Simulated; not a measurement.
# Ba4Bi4Zn2, r2SCAN: a self-consistent calculation at fixed positions

Program: an electronic-structure code (development build), plane waves with its own PAW datasets. The cell is strained, with displaced atoms. It was generated, and needn't be a real material.

## Input

Lengths are in Å, energies in eV and positions fractional. Keys for the starting density, mixing and convergence are left out.

```yaml
crystal:
  lattice:
    - [-0.026661, -0.015814, 7.021708]
    - [7.038437, -3.530859, 3.492037]
    - [7.090796, 3.581426, -3.545911]
  atoms:
    - { symbol: Ba, position: [0.269351, 0.075951, 0.659384] }
    - { symbol: Ba, position: [0.672301, 0.919778, 0.339914] }
    - { symbol: Ba, position: [0.217249, 0.664908, 0.082505] }
    - { symbol: Ba, position: [0.773858, 0.333821, 0.93637] }
    - { symbol: Bi, position: [0.302297, 0.804056, 0.405286] }
    - { symbol: Bi, position: [0.680761, 0.212828, 0.572532] }
    - { symbol: Bi, position: [0.207164, 0.428635, 0.787207] }
    - { symbol: Bi, position: [0.769745, 0.608902, 0.157757] }
    - { symbol: Zn, position: [0.262794, 0.494117, 0.481305] }
    - { symbol: Zn, position: [0.771797, 0.470534, 0.498448] }
kpoints:
  mp_grid: { grid: [4, 3, 3], shift: [0.5, 0.0, 0.5] }
magnetization:
  spin_polarized: false
scf:
  occupations: { method: fermi_dirac }
  lower_state_search: "off"
hamiltonian:
  pseudopotentials: { kind: paw }
  xc: r2scan
basis:
  ecutwfc: 500
```

## Result

- Free energy: -80161.3096 eV per cell, -8016.1310 eV per atom (its zero depends on the PAW datasets)
- Energy extrapolated to zero smearing: -80161.3056 eV per cell
- Valence electrons: 124
- k-points at the start of the run: 18
- Spin: not polarised

Electrons near each atom are the smooth valence density's integral over a sphere (radii in Å: Ba 1.40, Bi 1.40, Zn 1.40). The spheres may overlap, only waves up to 11 Å⁻¹ are summed, and the values aren't ionic charges.

| Atom | Electrons |
|---|---|
| Ba 1 | 7.38 |
| Ba 2 | 7.38 |
| Ba 3 | 7.41 |
| Ba 4 | 7.37 |
| Bi 5 | 13.07 |
| Bi 6 | 13.18 |
| Bi 7 | 13.05 |
| Bi 8 | 13.04 |
| Zn 9 | 11.45 |
| Zn 10 | 11.41 |

Long-wave Fourier components of the smooth valence density, as its integral over the cell times exp(-iG·r), in electrons:

| h k l | d, Å | Re | Im |
|---|---|---|---|
| 0 1 1 | 7.064 | 30.1 | 4.20 |
| 0 0 1 | 6.360 | -28.6 | -2.03 |
| 0 1 0 | 6.323 | -30.4 | -0.03 |
| 1 0 -1 | 6.307 | -0.90 | 0.74 |
| 1 1 0 | 6.269 | 4.30 | -0.92 |
| 1 1 -1 | 5.002 | 0.71 | -1.27 |
| 1 0 0 | 4.980 | -5.11 | -0.83 |
| 1 0 -2 | 4.103 | -19.7 | 10.3 |
| 1 -1 -1 | 4.071 | 18.7 | -1.83 |
| 1 1 1 | 4.070 | -19.7 | -2.17 |
| 1 2 0 | 4.062 | 15.0 | -6.92 |
| 0 1 2 | 3.937 | -17.4 | -1.85 |
| 1 -1 -2 | 3.925 | -0.02 | -0.98 |
| 0 2 1 | 3.911 | -15.4 | -4.79 |

This state isn't known to be the ground state.
